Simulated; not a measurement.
# F6KRb2Bi, a composed functional: a self-consistent calculation at fixed positions

Program: an electronic-structure code (development build), plane waves with its own PAW datasets. The cell is disordered. It was generated, and needn't be a real material.

## Input

Lengths are in Å, energies in eV and positions fractional. Keys for the starting density, mixing and convergence are left out.

```yaml
crystal:
  lattice:
    - [6.661504, 1.405087, 1.183296]
    - [0.419836, 5.141919, -0.486394]
    - [0.991062, -0.02292, 6.554767]
  atoms:
    - { symbol: F, position: [0.444271, 0.868742, 0.469689] }
    - { symbol: F, position: [0.28189, 0.605485, 0.900011] }
    - { symbol: F, position: [0.018071, 0.146547, 0.083951] }
    - { symbol: F, position: [0.447678, 0.729347, 0.700342] }
    - { symbol: F, position: [0.199862, 0.885461, 0.370118] }
    - { symbol: F, position: [0.514961, 0.967338, 0.853976] }
    - { symbol: K, position: [0.139715, 0.339071, 0.657072] }
    - { symbol: Rb, position: [0.727837, 0.157251, 0.496394] }
    - { symbol: Rb, position: [0.600536, 0.536809, 0.070296] }
    - { symbol: Bi, position: [0.065702, 0.544188, 0.227966] }
kpoints:
  mp_grid: { grid: [3, 4, 3], shift: [0.5, 0.5, 0.0] }
magnetization:
  spin_polarized: false
scf:
  occupations: { method: gaussian, width: 0.2565 }
  lower_state_search: "off"
hamiltonian:
  pseudopotentials: { kind: paw }
  xc: { exchange: { slater: 0.52, pbe: 0.48 }, correlation: lyp }
basis:
  ecutwfc: 420
```

## Result

- Free energy: -24842.6541 eV per cell, -2484.2654 eV per atom (its zero depends on the PAW datasets)
- Energy extrapolated to zero smearing: -24842.5145 eV per cell
- Valence electrons: 84
- k-points at the start of the run: 18
- Spin: not polarised

Electrons near each atom are the smooth valence density's integral over a sphere (radii in Å: F 0.96, K 1.40, Rb 1.40, Bi 1.40). The spheres may overlap, only waves up to 11 Å⁻¹ are summed, and the values aren't ionic charges.

| Atom | Electrons |
|---|---|
| F 1 | 6.58 |
| F 2 | 6.60 |
| F 3 | 6.60 |
| F 4 | 6.55 |
| F 5 | 6.60 |
| F 6 | 6.58 |
| K 7 | 7.83 |
| Rb 8 | 7.46 |
| Rb 9 | 7.45 |
| Bi 10 | 12.65 |

Long-wave Fourier components of the smooth valence density, as its integral over the cell times exp(-iG·r), in electrons:

| h k l | d, Å | Re | Im |
|---|---|---|---|
| 1 0 0 | 6.248 | -2.49 | -17.1 |
| 0 0 1 | 6.192 | -0.94 | -3.36 |
| 1 0 1 | 5.448 | 3.81 | -19.1 |
| 0 1 0 | 4.915 | -3.36 | 8.90 |
| 1 1 0 | 4.610 | 1.06 | -11.5 |
| 0 1 -1 | 4.244 | -12.0 | -4.79 |
| 1 1 1 | 3.861 | 4.39 | -2.14 |
| 1 0 -1 | 3.787 | 1.06 | 19.2 |
| 1 1 -1 | 3.553 | -0.18 | 5.39 |
| 0 1 1 | 3.548 | -10.7 | 2.65 |
| 1 -1 1 | 3.469 | -3.78 | 3.58 |
| 1 -1 0 | 3.391 | -19.5 | 20.5 |
| 2 0 1 | 3.287 | -0.99 | -4.55 |
| 1 0 2 | 3.263 | -2.19 | -2.02 |

This state isn't known to be the ground state.
